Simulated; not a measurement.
# Fe2Rb2S4, r2SCAN +U: a self-consistent calculation at fixed positions

Program: an electronic-structure code (development build), plane waves with its own PAW datasets. The cell matches entry 1008342 of the Crystallography Open Database, at 0.968 times its volume per atom.

## Input

Lengths are in Å, energies in eV and positions fractional. Keys for the starting density, mixing and convergence are left out.

```yaml
crystal:
  lattice:
    - [3.55616256, 5.74753829, 0.0]
    - [3.55616256, -5.74753829, 0.0]
    - [2.03165758, 0.0, -4.97843961]
  atoms:
    - { symbol: Fe, position: [0.0, 0.0, 0.75] }
    - { symbol: Fe, position: [0.0, 0.0, 0.25] }
    - { symbol: Rb, position: [0.354, 0.646, 0.75] }
    - { symbol: Rb, position: [0.646, 0.354, 0.25] }
    - { symbol: S, position: [0.299, 0.079, 0.93] }
    - { symbol: S, position: [0.921, 0.701, 0.57] }
    - { symbol: S, position: [0.701, 0.921, 0.07] }
    - { symbol: S, position: [0.079, 0.299, 0.43] }
kpoints:
  mp_grid: { grid: [3, 3, 4], shift: [0.5, 0.5, 0.5] }
magnetization:
  spin_polarized: true
scf:
  occupations: { method: fermi_dirac }
hamiltonian:
  pseudopotentials: { kind: paw }
  xc: r2scan
  hubbard:
    projectors: all-electron-ortho-atomic
    sites: [{ species: Fe, l: d, u_eff: 5.75 }]
basis:
  ecutwfc: 500
```

## Result

- Free energy: -19153.3565 eV per cell, -2394.1696 eV per atom (its zero depends on the PAW datasets)
- Energy extrapolated to zero smearing: -19153.3564 eV per cell
- Valence electrons: 74
- k-points at the start of the run: 18 (the crystal's symmetry wasn't imposed)
- Spin: collinear
- Total spin moment of the cell: about 0.0 μB

Electrons near each atom are the smooth valence density's integral over a sphere (radii in Å: Fe 1.40, Rb 1.40, S 1.32). The spheres may overlap, only waves up to 11 Å⁻¹ are summed, and the values aren't ionic charges. The spin moments are the program's own, from other spheres that don't overlap.

| Atom | Electrons | Spin moment, μB |
|---|---|---|
| Fe 1 | 15.82 | 3.62 |
| Fe 2 | 15.82 | -3.62 |
| Rb 3 | 7.47 | 0.00 |
| Rb 4 | 7.47 | 0.00 |
| S 5 | 5.49 | -0.04 |
| S 6 | 5.49 | -0.04 |
| S 7 | 5.49 | 0.04 |
| S 8 | 5.49 | 0.04 |

Long-wave Fourier components of the smooth valence density, as its integral over the cell times exp(-iG·r), in electrons:

| h k l | d, Å | Re | Im |
|---|---|---|---|
| 1 -1 0 | 5.747 | 28.5 | 0.00 |
| 0 1 0 | 5.714 | 25.6 | 0.00 |
| 1 0 0 | 5.714 | 25.6 | 0.00 |
| 0 1 1 | 4.568 | -2.17 | 0.00 |
| 1 0 1 | 4.568 | 2.17 | 0.00 |
| 1 -1 1 | 3.763 | -4.13 | 0.00 |
| 1 -1 -1 | 3.763 | 4.13 | 0.00 |
| 1 -2 0 | 3.312 | 30.0 | 0.00 |
| 2 -1 0 | 3.312 | 30.0 | 0.00 |
| 1 1 0 | 3.292 | 24.1 | 0.00 |
| 0 1 -1 | 3.261 | 15.1 | 0.00 |
| 1 0 -1 | 3.261 | -15.1 | 0.00 |
| 1 -2 -1 | 3.036 | 3.32 | 0.00 |
| 2 -1 1 | 3.036 | -3.32 | 0.00 |

This state isn't known to be the ground state.
